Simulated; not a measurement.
# Ga2Se, r2SCAN: a self-consistent calculation at fixed positions

Program: an electronic-structure code (development build), plane waves with its own PAW datasets. The cell is a known structure type with other elements put in, at an estimated volume. It was generated, and needn't be a real material.

## Input

Lengths are in Å, energies in eV and positions fractional. Keys for the starting density, mixing and convergence are left out.

```yaml
crystal:
  lattice:
    - [4.235523, 0.0, 0.0]
    - [-2.117761, 3.668071, 0.0]
    - [0.0, 0.0, 4.129057]
  atoms:
    - { symbol: Ga, position: [0.3333, 0.6667, 0.5] }
    - { symbol: Ga, position: [0.6666, 0.3333, 0.5] }
    - { symbol: Se, position: [0.0, 0.0, 0.0] }
kpoints:
  mp_grid: { grid: [5, 5, 4], shift: [0.0, 0.0, 0.5] }
magnetization:
  spin_polarized: false
scf:
  occupations: { method: fermi_dirac }
  lower_state_search: "off"
hamiltonian:
  pseudopotentials: { kind: paw }
  xc: r2scan
basis:
  ecutwfc: 500
```

## Result

- Free energy: -13058.3718 eV per cell, -4352.7906 eV per atom (its zero depends on the PAW datasets)
- Energy extrapolated to zero smearing: -13058.3569 eV per cell
- Valence electrons: 42
- k-points at the start of the run: 18
- Spin: not polarised

Electrons near each atom are the smooth valence density's integral over a sphere (radii in Å: Ga 1.40, Se 1.40). The spheres may overlap, only waves up to 11 Å⁻¹ are summed, and the values aren't ionic charges.

| Atom | Electrons |
|---|---|
| Ga 1 | 12.00 |
| Ga 2 | 12.00 |
| Se 3 | 14.89 |

Long-wave Fourier components of the smooth valence density, as its integral over the cell times exp(-iG·r), in electrons:

| h k l | d, Å | Re | Im |
|---|---|---|---|
| 0 0 1 | 4.129 | -8.03 | 0.00 |
| 0 1 0 | 3.668 | 2.28 | 0.00 |
| 1 -1 0 | 3.668 | 2.28 | 0.00 |
| 1 0 0 | 3.668 | 2.28 | 0.00 |
| 0 1 1 | 2.742 | 18.8 | 0.00 |
| 0 1 -1 | 2.742 | 18.8 | 0.00 |
| 1 -1 1 | 2.742 | 18.8 | 0.00 |
| 1 -1 -1 | 2.742 | 18.8 | 0.00 |
| 1 0 1 | 2.742 | 18.8 | 0.00 |
| 1 0 -1 | 2.742 | 18.8 | 0.00 |
| 1 1 0 | 2.118 | 22.6 | 0.00 |
| 1 -2 0 | 2.118 | 22.6 | 0.00 |
| 2 -1 0 | 2.118 | 22.6 | 0.01 |
| 0 0 2 | 2.064 | 22.4 | 0.00 |

This state isn't known to be the ground state.
